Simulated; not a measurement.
# B4Fe2Re4, a composed functional: a self-consistent calculation at fixed positions

Program: an electronic-structure code (development build), plane waves with its own PAW datasets. The cell is a known structure type with other elements put in, at an estimated volume. It was generated, and needn't be a real material.

## Input

Lengths are in Å, energies in eV and positions fractional. Keys for the starting density, mixing and convergence are left out.

```yaml
crystal:
  lattice:
    - [5.670991, 0.0, 0.0]
    - [0.0, 5.670991, 0.0]
    - [0.0, 0.0, 3.151437]
  atoms:
    - { symbol: B, position: [0.394, 0.894, 0.0] }
    - { symbol: B, position: [0.106, 0.394, 0.0] }
    - { symbol: B, position: [0.606, 0.106, 0.0] }
    - { symbol: B, position: [0.894, 0.606, 0.0] }
    - { symbol: Fe, position: [0.0, 0.0, 0.0] }
    - { symbol: Fe, position: [0.5, 0.5, 0.0] }
    - { symbol: Re, position: [0.183, 0.683, 0.5] }
    - { symbol: Re, position: [0.317, 0.183, 0.5] }
    - { symbol: Re, position: [0.817, 0.317, 0.5] }
    - { symbol: Re, position: [0.683, 0.817, 0.5] }
kpoints:
  mp_grid: { grid: [3, 3, 6], shift: [0.0, 0.0, 0.5] }
magnetization:
  spin_polarized: false
scf:
  occupations: { method: fermi_dirac }
  lower_state_search: "off"
hamiltonian:
  pseudopotentials: { kind: paw }
  xc: { exchange: rpbe, correlation: lyp }
basis:
  ecutwfc: 420
```

## Result

- Free energy: -53069.1432 eV per cell, -5306.9143 eV per atom (its zero depends on the PAW datasets)
- Energy extrapolated to zero smearing: -53069.0035 eV per cell
- Valence electrons: 104
- k-points at the start of the run: 9
- Spin: not polarised

Electrons near each atom are the smooth valence density's integral over a sphere (radii in Å: B 1.15, Fe 1.40, Re 1.40). The spheres may overlap, only waves up to 11 Å⁻¹ are summed, and the values aren't ionic charges.

| Atom | Electrons |
|---|---|
| B 1 | 3.43 |
| B 2 | 3.43 |
| B 3 | 3.43 |
| B 4 | 3.43 |
| Fe 5 | 16.47 |
| Fe 6 | 16.47 |
| Re 7 | 14.02 |
| Re 8 | 14.02 |
| Re 9 | 14.02 |
| Re 10 | 14.02 |

Long-wave Fourier components of the smooth valence density, as its integral over the cell times exp(-iG·r), in electrons:

| h k l | d, Å | Re | Im |
|---|---|---|---|
| 1 1 0 | 4.010 | 14.5 | 0.00 |
| 1 -1 0 | 4.010 | 14.5 | 0.00 |
| 0 0 1 | 3.151 | -4.98 | 0.00 |
| 0 2 0 | 2.836 | 2.97 | 0.00 |
| 2 0 0 | 2.836 | 2.97 | 0.00 |
| 1 2 0 | 2.536 | -15.7 | 0.00 |
| 1 -2 0 | 2.536 | 15.7 | 0.00 |
| 2 1 0 | 2.536 | 15.7 | 0.00 |
| 2 -1 0 | 2.536 | -15.7 | 0.00 |
| 1 1 1 | 2.478 | 22.1 | 0.00 |
| 1 1 -1 | 2.478 | 22.1 | 0.00 |
| 1 -1 1 | 2.478 | 22.1 | 0.00 |
| 1 -1 -1 | 2.478 | 22.1 | 0.00 |
| 0 2 1 | 2.108 | 31.6 | 0.00 |

This state isn't known to be the ground state.
